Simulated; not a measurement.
# Ga12Fe4, r2SCAN +U: a self-consistent calculation at fixed positions

Program: an electronic-structure code (development build), plane waves with its own PAW datasets. The cell is a slab in vacuum. It was generated, and needn't be a real material.

## Input

Lengths are in Å, energies in eV and positions fractional. Keys for the starting density, mixing and convergence are left out.

```yaml
crystal:
  lattice:
    - [6.275358, 0.0, 0.0]
    - [-0.029631, 6.063506, 0.0]
    - [0.0, 0.0, 22.20412071]
  atoms:
    - { symbol: Ga, position: [0.263651, 0.143527, 0.5630602] }
    - { symbol: Ga, position: [0.74493, 0.325742, 0.42329203] }
    - { symbol: Ga, position: [0.243501, 0.826377, 0.47473968] }
    - { symbol: Ga, position: [0.745732, 0.650661, 0.61581223] }
    - { symbol: Ga, position: [0.267297, 0.643526, 0.60942] }
    - { symbol: Ga, position: [0.773797, 0.841279, 0.47800184] }
    - { symbol: Ga, position: [0.259905, 0.321187, 0.42630259] }
    - { symbol: Ga, position: [0.777858, 0.138638, 0.5665944] }
    - { symbol: Ga, position: [0.988375, 0.489564, 0.51798513] }
    - { symbol: Ga, position: [0.500853, 0.506625, 0.52621641] }
    - { symbol: Ga, position: [0.490973, 0.990982, 0.38655753] }
    - { symbol: Ga, position: [0.997647, 0.985552, 0.38281183] }
    - { symbol: Fe, position: [0.001158, 0.853111, 0.56299179] }
    - { symbol: Fe, position: [0.518485, 0.344478, 0.61718817] }
    - { symbol: Fe, position: [0.005236, 0.138558, 0.4791537] }
    - { symbol: Fe, position: [0.501864, 0.664389, 0.43033135] }
kpoints:
  mp_grid: { grid: [3, 3, 1], shift: [0.0, 0.5, 0.0] }
magnetization:
  spin_polarized: false
scf:
  occupations: { method: fermi_dirac }
  lower_state_search: "off"
hamiltonian:
  pseudopotentials: { kind: paw }
  xc: r2scan
  hubbard:
    projectors: all-electron-ortho-atomic
    sites: [{ species: Fe, l: d, u_eff: 5.33 }]
efield:
  axis: 3
  dipole_correction: true
basis:
  ecutwfc: 500
```

## Result

- Free energy: -63398.9929 eV per cell, -3962.4371 eV per atom (its zero depends on the PAW datasets)
- Energy extrapolated to zero smearing: -63398.8965 eV per cell
- Valence electrons: 220
- k-points at the start of the run: 5
- Spin: not polarised

Electrons near each atom are the smooth valence density's integral over a sphere (radii in Å: Ga 1.40, Fe 1.40). The spheres may overlap, only waves up to 11 Å⁻¹ are summed, and the values aren't ionic charges.

| Atom | Electrons |
|---|---|
| Ga 1 | 12.16 |
| Ga 2 | 12.01 |
| Ga 3 | 12.44 |
| Ga 4 | 12.04 |
| Ga 5 | 12.05 |
| Ga 6 | 12.43 |
| Ga 7 | 12.09 |
| Ga 8 | 12.30 |
| Ga 9 | 12.26 |
| Ga 10 | 12.37 |
| Ga 11 | 12.08 |
| Ga 12 | 11.96 |
| Fe 13 | 16.26 |
| Fe 14 | 15.87 |
| Fe 15 | 16.54 |
| Fe 16 | 16.22 |

Eigenvalues of the Hubbard occupation matrices (for one spin):

- Fe 13 3d: 0.12 0.79 0.80 0.89 0.91
- Fe 14 3d: 0.15 0.69 0.79 0.94 0.94
- Fe 15 3d: 0.33 0.75 0.80 0.84 0.88
- Fe 16 3d: 0.08 0.79 0.80 0.90 0.94

Long-wave Fourier components of the smooth valence density, as its integral over the cell times exp(-iG·r), in electrons:

| h k l | d, Å | Re | Im |
|---|---|---|---|
| 0 0 1 | 22.204 | -193 | 5.89 |
| 0 0 2 | 11.102 | 124 | -7.90 |
| 0 0 3 | 7.401 | -43.9 | 4.58 |
| 1 0 0 | 6.275 | 0.80 | 1.55 |
| 0 1 0 | 6.064 | 4.58 | 2.19 |
| 1 0 1 | 6.039 | -7.03 | -1.79 |
| 1 0 -1 | 6.039 | -2.75 | 0.32 |
| 0 1 1 | 5.849 | -6.89 | -20.9 |
| 0 1 -1 | 5.849 | -1.52 | 17.1 |
| 0 0 4 | 5.551 | -18.3 | 2.34 |
| 1 0 2 | 5.463 | 17.8 | -2.74 |
| 1 0 -2 | 5.463 | 12.0 | 0.48 |
| 0 1 2 | 5.322 | 6.97 | 27.0 |
| 0 1 -2 | 5.322 | -0.50 | -23.9 |

This state isn't known to be the ground state.
